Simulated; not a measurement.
# Ce3Au3In3, r2SCAN: a self-consistent calculation at fixed positions

Program: an electronic-structure code (development build), plane waves with its own PAW datasets. The cell matches entry 1510084 of the Crystallography Open Database, at 1.017 times its volume per atom.

## Input

Lengths are in Å, energies in eV and positions fractional. Keys for the starting density, mixing and convergence are left out.

```yaml
crystal:
  lattice:
    - [3.870198, 6.703376, 0.0]
    - [-3.870198, 6.703376, 0.0]
    - [0.0, 0.0, 4.279439]
  atoms:
    - { symbol: Ce, position: [0.585, 0.415, 0.5] }
    - { symbol: Ce, position: [0.415, 0.0, 0.5] }
    - { symbol: Ce, position: [0.0, 0.585, 0.5] }
    - { symbol: Au, position: [0.0, 0.0, 0.5] }
    - { symbol: Au, position: [0.3333, 0.3334, 0.0] }
    - { symbol: Au, position: [0.6667, 0.6666, 0.0] }
    - { symbol: In, position: [0.245, 0.755, 0.0] }
    - { symbol: In, position: [0.755, 0.0, 0.0] }
    - { symbol: In, position: [0.0, 0.245, 0.0] }
kpoints:
  mp_grid: { grid: [3, 3, 4], shift: [0.0, 0.0, 0.0] }
magnetization:
  spin_polarized: false
scf:
  occupations: { method: fermi_dirac }
  lower_state_search: standard
hamiltonian:
  pseudopotentials: { kind: paw }
  xc: r2scan
basis:
  ecutwfc: 500
```

## Result

- Free energy: -76101.4718 eV per cell, -8455.7191 eV per atom (its zero depends on the PAW datasets)
- Energy extrapolated to zero smearing: -76101.1090 eV per cell
- Valence electrons: 132
- k-points at the start of the run: 12
- Spin: not polarised

Electrons near each atom are the smooth valence density's integral over a sphere (radii in Å: Ce 1.40, Au 1.40, In 1.40). The spheres may overlap, only waves up to 11 Å⁻¹ are summed, and the values aren't ionic charges.

| Atom | Electrons |
|---|---|
| Ce 1 | 9.25 |
| Ce 2 | 9.25 |
| Ce 3 | 9.25 |
| Au 4 | 17.97 |
| Au 5 | 17.94 |
| Au 6 | 17.94 |
| In 7 | 11.53 |
| In 8 | 11.52 |
| In 9 | 11.53 |

Long-wave Fourier components of the smooth valence density, as its integral over the cell times exp(-iG·r), in electrons:

| h k l | d, Å | Re | Im |
|---|---|---|---|
| 0 1 0 | 6.703 | 5.20 | 0.00 |
| 1 1 0 | 6.703 | 5.22 | 0.00 |
| 1 0 0 | 6.703 | 5.22 | 0.00 |
| 0 0 1 | 4.279 | 22.5 | 0.00 |
| 1 2 0 | 3.870 | 25.8 | 5.55 |
| 1 -1 0 | 3.870 | 25.8 | 5.55 |
| 2 1 0 | 3.870 | 25.8 | -5.55 |
| 0 1 1 | 3.607 | -13.5 | 0.00 |
| 0 1 -1 | 3.607 | -13.5 | 0.00 |
| 1 0 1 | 3.607 | -13.5 | 0.00 |
| 1 0 -1 | 3.607 | -13.5 | 0.00 |
| 1 1 1 | 3.607 | -13.5 | 0.00 |
| 1 1 -1 | 3.607 | -13.5 | 0.00 |
| 0 2 0 | 3.352 | 2.17 | 0.00 |

This state isn't known to be the ground state.
